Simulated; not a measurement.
# Ag2Cd4Ga2S8, a composed functional: a self-consistent calculation at fixed positions

Program: an electronic-structure code (development build), plane waves with its own PAW datasets. The cell is a known structure type with other elements put in, at an estimated volume, with no exact symmetry. It was generated, and needn't be a real material.

## Input

Lengths are in Å, energies in eV and positions fractional. Keys for the starting density, mixing and convergence are left out.

```yaml
crystal:
  lattice:
    - [7.87769956, -0.0119001, 0.05681308]
    - [-0.01014572, 6.99280485, -0.09842585]
    - [0.04607729, -0.09363122, 6.50327799]
  atoms:
    - { symbol: Ag, position: [0.983452, 0.346821, 0.521319] }
    - { symbol: Ag, position: [0.506469, 0.666305, 0.000975] }
    - { symbol: Cd, position: [0.247806, 0.826678, 0.51398] }
    - { symbol: Cd, position: [0.242547, 0.170392, 0.018203] }
    - { symbol: Cd, position: [0.751877, 0.813836, 0.504113] }
    - { symbol: Cd, position: [0.757701, 0.178661, 0.001865] }
    - { symbol: Ga, position: [0.502599, 0.326067, 0.519939] }
    - { symbol: Ga, position: [0.000811, 0.683271, 0.014912] }
    - { symbol: S, position: [0.279122, 0.165197, 0.399958] }
    - { symbol: S, position: [0.224696, 0.823737, 0.893338] }
    - { symbol: S, position: [0.739583, 0.150766, 0.408198] }
    - { symbol: S, position: [0.750156, 0.832327, 0.896305] }
    - { symbol: S, position: [0.997884, 0.67801, 0.362309] }
    - { symbol: S, position: [0.499339, 0.315425, 0.872767] }
    - { symbol: S, position: [0.51668, 0.642542, 0.396602] }
    - { symbol: S, position: [0.998496, 0.35287, 0.899199] }
kpoints:
  mp_grid: { grid: [3, 3, 3], shift: [0.0, 0.5, 0.5] }
magnetization:
  spin_polarized: false
scf:
  occupations: { method: gaussian, width: 0.2227 }
  lower_state_search: "off"
hamiltonian:
  pseudopotentials: { kind: paw }
  xc: { exchange: { b88: 0.81, rpbe: 0.19 }, correlation: lyp }
basis:
  ecutwfc: 420
```

## Result

- Free energy: -63124.9320 eV per cell, -3945.3083 eV per atom (its zero depends on the PAW datasets)
- Energy extrapolated to zero smearing: -63124.9320 eV per cell
- Valence electrons: 192
- k-points at the start of the run: 14
- Spin: not polarised

Electrons near each atom are the smooth valence density's integral over a sphere (radii in Å: Ag 1.40, Cd 1.40, Ga 1.40, S 1.32). The spheres may overlap, only waves up to 11 Å⁻¹ are summed, and the values aren't ionic charges.

| Atom | Electrons |
|---|---|
| Ag 1 | 18.09 |
| Ag 2 | 18.13 |
| Cd 3 | 18.83 |
| Cd 4 | 18.85 |
| Cd 5 | 19.03 |
| Cd 6 | 18.89 |
| Ga 7 | 12.26 |
| Ga 8 | 12.30 |
| S 9 | 5.44 |
| S 10 | 5.51 |
| S 11 | 5.44 |
| S 12 | 5.48 |
| S 13 | 5.56 |
| S 14 | 5.49 |
| S 15 | 5.47 |
| S 16 | 5.50 |

Long-wave Fourier components of the smooth valence density, as the integral over the cell of the density times exp(-iG·r), in electrons:

| h k l | d, Å | Re | Im |
|---|---|---|---|
| 1 0 0 | 7.877 | 1.69 | 3.55 |
| 0 1 0 | 6.991 | 3.13 | 1.84 |
| 0 0 1 | 6.501 | 0.08 | 2.52 |
| 1 -1 0 | 5.236 | -0.25 | 2.69 |
| 1 1 0 | 5.222 | 0.38 | -8.88 |
| 1 0 1 | 5.049 | -7.18 | -2.09 |
| 1 0 -1 | 4.979 | -5.67 | -1.26 |
| 0 1 -1 | 4.830 | 0.38 | -10.9 |
| 0 1 1 | 4.694 | 3.43 | -13.6 |
| 1 -1 1 | 4.140 | 5.40 | 0.39 |
| 1 1 -1 | 4.095 | 5.04 | -3.99 |
| 1 1 1 | 4.048 | 7.17 | 1.69 |
| 1 -1 -1 | 4.018 | 8.86 | 6.58 |
| 2 0 0 | 3.938 | -12.1 | 0.50 |

This state isn't known to be the ground state.
